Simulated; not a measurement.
# Eu2Se2, PBE with spin-orbit coupling: a self-consistent calculation at fixed positions

Program: an electronic-structure code (development build), plane waves with its own PAW datasets. The cell is a known structure type with other elements put in, at an estimated volume, with no exact symmetry. It was generated, and needn't be a real material.

## Input

Lengths are in Å, energies in eV and positions fractional. Keys for the starting density, mixing and convergence are left out.

```yaml
crystal:
  lattice:
    - [0.002351, 3.1171, 3.155781]
    - [3.106827, 0.070656, 3.087476]
    - [6.256688, 6.140626, 0.098278]
  atoms:
    - { symbol: Eu, position: [0.028869, 0.019382, 0.49945], spin: 4.89, spin_axis: [0.21004, 0.86262, -0.46019] }
    - { symbol: Se, position: [0.52356, 0.550731, 0.2467495] }
    - { symbol: Eu, position: [0.028869, 0.019382, 0.99945], spin: 4.89, spin_axis: [-0.26483, 0.60897, 0.74768] }
    - { symbol: Se, position: [0.52356, 0.550731, 0.7467495] }
kpoints:
  mp_grid: { grid: [5, 5, 3], shift: [0.5, 0.0, 0.5] }
magnetization:
  noncollinear: true
  spin_orbit: true
scf:
  occupations: { method: fermi_dirac }
hamiltonian:
  pseudopotentials: { kind: paw_fr }
  xc: pbe
basis:
  ecutwfc: 420
```

## Result

The moments were held by a constraint that the input above leaves out: spin_locking {"lock_directions": true}.

- Free energy: -28498.1152 eV per cell, -7124.5288 eV per atom (its zero depends on the PAW datasets)
- Energy extrapolated to zero smearing: -28498.0626 eV per cell
- Valence electrons: 66
- k-points at the start of the run: 75
- Spin: spinor wavefunctions
- Total spin moment of the cell: about (-0.4, 10.2, 2.0) μB

Electrons near each atom are the smooth valence density's integral over a sphere (radii in Å: Eu 1.40, Se 1.40). The spheres may overlap, only waves up to 11 Å⁻¹ are summed, and the values aren't ionic charges. The spin moments are the program's own, under a smooth weight round each atom that overlaps its neighbours', so an atom can show some of a neighbour's spin and they needn't add up to the total.

| Atom | Electrons | Spin moment (x, y, z), μB |
|---|---|---|
| Eu 1 | 14.78 | 1.34, 5.50, -2.94 |
| Se 2 | 15.10 | 0.00, -0.03, -0.01 |
| Eu 3 | 14.78 | -1.69, 3.88, 4.77 |
| Se 4 | 15.10 | 0.00, -0.03, -0.01 |

Long-wave Fourier components of the smooth valence density, as its integral over the cell times exp(-iG·r), in electrons:

| h k l | d, Å | Re | Im |
|---|---|---|---|
| 1 1 2 | 3.616 | -0.77 | 3.55 |
| 1 0 0 | 3.612 | -2.08 | -0.45 |
| 0 0 2 | 3.538 | -1.99 | -0.83 |
| 0 1 0 | 3.506 | -0.96 | 4.87 |
| 0 1 2 | 3.116 | 41.6 | -8.47 |
| 1 1 0 | 3.095 | 39.0 | -16.0 |
| 1 0 2 | 3.057 | 41.5 | -5.80 |
| 2 1 2 | 2.218 | 26.9 | -15.7 |
| 1 0 -2 | 2.203 | 30.4 | -5.80 |
| 1 1 4 | 2.191 | 28.9 | -10.3 |
| 1 2 2 | 2.189 | 25.1 | -17.1 |
| 1 -1 0 | 2.174 | 30.2 | 2.04 |
| 0 1 -2 | 2.135 | 28.7 | -7.52 |
| 2 1 0 | 1.887 | -2.14 | 3.24 |
